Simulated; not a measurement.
# Tl2Se6O2Cd6, RPBE: a self-consistent calculation at fixed positions

Program: an electronic-structure code (development build), plane waves with its own PAW datasets. The cell is a known structure type with other elements put in, at an estimated volume. It was generated, and needn't be a real material.

## Input

Lengths are in Å, energies in eV and positions fractional. Keys for the starting density, mixing and convergence are left out.

```yaml
crystal:
  lattice:
    - [7.208909, 0.0, 0.0]
    - [-2.53758, 7.44089, 0.0]
    - [-1.834819, -1.294493, 7.683928]
  atoms:
    - { symbol: Tl, position: [0.03837, 0.63687, 0.68988] }
    - { symbol: Tl, position: [0.96163, 0.36313, 0.31012] }
    - { symbol: Se, position: [0.3047, 0.66876, 0.95496] }
    - { symbol: Se, position: [0.6953, 0.33124, 0.04504] }
    - { symbol: Se, position: [0.2082, 0.68366, 0.44053] }
    - { symbol: Se, position: [0.7918, 0.31634, 0.55947] }
    - { symbol: Se, position: [0.8329, 0.82714, 0.71399] }
    - { symbol: Se, position: [0.1671, 0.17286, 0.28601] }
    - { symbol: O, position: [0.2294, 0.1284, 0.6736] }
    - { symbol: O, position: [0.7706, 0.8716, 0.3264] }
    - { symbol: Cd, position: [0.5111, 0.9879, 0.7549] }
    - { symbol: Cd, position: [0.4889, 0.0121, 0.2451] }
    - { symbol: Cd, position: [0.9457, 0.7504, 0.0949] }
    - { symbol: Cd, position: [0.0543, 0.2496, 0.9051] }
    - { symbol: Cd, position: [0.4738, 0.4645, 0.7075] }
    - { symbol: Cd, position: [0.5262, 0.5355, 0.2925] }
kpoints:
  mp_grid: { grid: [3, 3, 3], shift: [0.5, 0.5, 0.5] }
magnetization:
  spin_polarized: false
scf:
  occupations: { method: fermi_dirac }
  lower_state_search: "off"
hamiltonian:
  pseudopotentials: { kind: paw }
  xc: rpbe
basis:
  ecutwfc: 420
```

## Result

- Free energy: -106477.5030 eV per cell, -6654.8439 eV per atom (its zero depends on the PAW datasets)
- Energy extrapolated to zero smearing: -106477.4148 eV per cell
- Valence electrons: 254
- k-points at the start of the run: 14
- Spin: not polarised

Electrons near each atom are the smooth valence density's integral over a sphere (radii in Å: Tl 1.40, Se 1.40, O 0.95, Cd 1.40). The spheres may overlap, only waves up to 11 Å⁻¹ are summed, and the values aren't ionic charges.

| Atom | Electrons |
|---|---|
| Tl 1 | 11.61 |
| Tl 2 | 11.61 |
| Se 3 | 15.00 |
| Se 4 | 15.00 |
| Se 5 | 15.07 |
| Se 6 | 15.07 |
| Se 7 | 14.92 |
| Se 8 | 14.92 |
| O 9 | 5.32 |
| O 10 | 5.32 |
| Cd 11 | 18.46 |
| Cd 12 | 18.46 |
| Cd 13 | 18.45 |
| Cd 14 | 18.45 |
| Cd 15 | 18.45 |
| Cd 16 | 18.45 |

Long-wave Fourier components of the smooth valence density, as its integral over the cell times exp(-iG·r), in electrons:

| h k l | d, Å | Re | Im |
|---|---|---|---|
| 0 0 1 | 7.684 | 2.24 | 0.00 |
| 0 1 0 | 7.338 | -18.6 | 0.00 |
| 1 0 0 | 6.570 | -2.33 | 0.00 |
| 1 -1 0 | 6.067 | -14.5 | 0.00 |
| 1 0 -1 | 5.831 | 10.2 | 0.00 |
| 0 1 -1 | 5.811 | 11.2 | 0.00 |
| 1 -1 -1 | 5.044 | 10.7 | 0.00 |
| 0 1 1 | 4.915 | 1.18 | 0.00 |
| 1 -1 1 | 4.522 | -4.62 | 0.00 |
| 1 0 1 | 4.437 | 5.57 | 0.00 |
| 1 1 0 | 4.214 | 3.95 | 0.00 |
| 1 1 -1 | 4.201 | 16.1 | 0.00 |
| 0 0 2 | 3.842 | -47.1 | 0.00 |
| 1 -2 0 | 3.826 | -27.9 | 0.00 |

This state isn't known to be the ground state.
